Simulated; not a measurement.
# OsC2O2, r2SCAN: a self-consistent calculation at fixed positions

Program: an electronic-structure code (development build), plane waves with its own PAW datasets. The system is an isolated atom, molecule or cluster in a periodic box.

## Input

Lengths are in Å, energies in eV and positions fractional. Keys for the starting density, mixing and convergence are left out.

```yaml
crystal:
  lattice:
    - [12.885607, 0.0, 0.0]
    - [0.0, 10.440031, 0.0]
    - [0.0, 0.0, 10.976432]
  atoms:
    - { symbol: Os, position: [0.474563895, 0.60962851, 0.482574285], spin: 2 }
    - { symbol: C, position: [0.370582882, 0.466521069, 0.576312591] }
    - { symbol: O, position: [0.316282371, 0.39037149, 0.62870538] }
    - { symbol: C, position: [0.606435027, 0.5264734, 0.405158582] }
    - { symbol: O, position: [0.683717629, 0.470563476, 0.37129462] }
kpoints:
  mp_grid: { grid: [1, 1, 1], shift: [0.0, 0.0, 0.0] }
magnetization:
  spin_polarized: true
scf:
  occupations: { method: fermi_dirac, width: 0.0105 }
hamiltonian:
  pseudopotentials: { kind: paw }
  xc: r2scan
basis:
  ecutwfc: 500
```

## Result

- Free energy: -13029.0081 eV per cell, -2605.8016 eV per atom (its zero depends on the PAW datasets)
- Energy extrapolated to zero smearing: -13029.0081 eV per cell
- Valence electrons: 36
- k-points at the start of the run: 1
- Spin: collinear
- Total spin moment of the cell: about 2.0 μB

Electrons near each atom are the smooth valence density's integral over a sphere (radii in Å: Os 1.40, C 1.06, O 0.95). The spheres may overlap, only waves up to 11 Å⁻¹ are summed, and the values aren't ionic charges. The spin moments are the program's own, from other spheres that don't overlap.

| Atom | Electrons | Spin moment, μB |
|---|---|---|
| Os 1 | 14.48 | 1.02 |
| C 2 | 4.42 | -0.01 |
| O 3 | 5.88 | -0.01 |
| C 4 | 4.47 | -0.01 |
| O 5 | 5.88 | 0.00 |

Long-wave Fourier components of the smooth valence density, as its integral over the cell times exp(-iG·r), in electrons:

| h k l | d, Å | Re | Im |
|---|---|---|---|
| 1 0 0 | 12.886 | -25.6 | -2.77 |
| 0 0 1 | 10.976 | -29.7 | -2.08 |
| 0 1 0 | 10.440 | -29.5 | 4.47 |
| 1 0 1 | 8.356 | 32.1 | 4.78 |
| 1 0 -1 | 8.356 | 12.3 | 0.66 |
| 1 1 0 | 8.112 | 18.6 | -6.14 |
| 1 -1 0 | 8.112 | 22.4 | 8.11 |
| 0 1 1 | 7.565 | 27.7 | -3.09 |
| 0 1 -1 | 7.565 | 20.5 | -8.09 |
| 1 1 1 | 6.524 | -27.5 | 0.70 |
| 1 1 -1 | 6.524 | -5.80 | 11.2 |
| 1 -1 1 | 6.524 | -25.2 | -7.31 |
| 1 -1 -1 | 6.524 | -12.2 | -9.95 |
| 2 0 0 | 6.443 | 6.26 | 4.37 |

This state isn't known to be the ground state.
